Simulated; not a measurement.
# Gd2Cu2, PBE with spin-orbit coupling: a self-consistent calculation at fixed positions

Program: an electronic-structure code (development build), plane waves with its own PAW datasets. The cell matches entry 2310294 of the Crystallography Open Database, at 1.026 times its volume per atom.

## Input

Lengths are in Å, energies in eV and positions fractional. Keys for the starting density, mixing and convergence are left out.

```yaml
crystal:
  lattice:
    - [3.53234205, 0.0, 3.53234205]
    - [0.0, 3.53234205, 0.0]
    - [3.53234205, 0.0, -3.53234205]
  atoms:
    - { symbol: Gd, position: [0.0, 0.5, 0.5], spin: 7, spin_axis: [0.70711, 0.0, -0.70711] }
    - { symbol: Gd, position: [0.5, 0.5, 0.0], spin: -7, spin_axis: [0.70711, 0.0, -0.70711] }
    - { symbol: Cu, position: [0.0, 0.0, 0.0], spin: 1, spin_axis: [0.70711, 0.0, -0.70711] }
    - { symbol: Cu, position: [0.5, 0.0, 0.5], spin: -1, spin_axis: [0.70711, 0.0, -0.70711] }
kpoints:
  mp_grid: { grid: [4, 5, 4], shift: [0.5, 0.0, 0.5] }
magnetization:
  noncollinear: true
  spin_orbit: true
scf:
  occupations: { method: fermi_dirac }
hamiltonian:
  pseudopotentials: { kind: paw_fr }
  xc: pbe
basis:
  ecutwfc: 420
```

## Result

- Free energy: -31936.7538 eV per cell, -7984.1884 eV per atom (its zero depends on the PAW datasets)
- Energy extrapolated to zero smearing: -31936.7031 eV per cell
- Valence electrons: 74
- k-points at the start of the run: 12
- Spin: spinor wavefunctions
- Total spin moment of the cell: about (0.0, 0.0, 0.0) μB

Electrons near each atom are the smooth valence density's integral over a sphere (radii in Å: Gd 1.40, Cu 1.40). The spheres may overlap, only waves up to 11 Å⁻¹ are summed, and the values aren't ionic charges. The spin moments are the program's own, under a smooth weight round each atom that overlaps its neighbours', so an atom can show some of a neighbour's spin and they needn't add up to the total.

| Atom | Electrons | Spin moment (x, y, z), μB |
|---|---|---|
| Gd 1 | 15.77 | 4.69, 0.00, -4.69 |
| Gd 2 | 15.77 | -4.69, 0.00, 4.69 |
| Cu 3 | 18.47 | 0.00, 0.00, 0.00 |
| Cu 4 | 18.47 | 0.00, 0.00, 0.00 |

Long-wave Fourier components of the smooth valence density, as its integral over the cell times exp(-iG·r), in electrons:

| h k l | d, Å | Re | Im |
|---|---|---|---|
| 0 1 0 | 3.532 | 7.65 | 0.00 |
| 1 0 1 | 3.532 | 7.63 | 0.00 |
| 1 0 -1 | 3.532 | 7.63 | 0.00 |
| 0 0 2 | 2.498 | 43.8 | 0.00 |
| 1 1 1 | 2.498 | 43.8 | 0.00 |
| 1 1 -1 | 2.498 | 43.8 | 0.00 |
| 1 -1 1 | 2.498 | 43.8 | 0.00 |
| 1 -1 -1 | 2.498 | 43.8 | 0.00 |
| 2 0 0 | 2.498 | 43.8 | 0.00 |
| 0 1 2 | 2.039 | 9.30 | 0.00 |
| 0 1 -2 | 2.039 | 9.30 | 0.00 |
| 2 1 0 | 2.039 | 9.30 | 0.00 |
| 2 -1 0 | 2.039 | 9.30 | 0.00 |
| 0 2 0 | 1.766 | 30.8 | 0.00 |

This state isn't known to be the ground state.
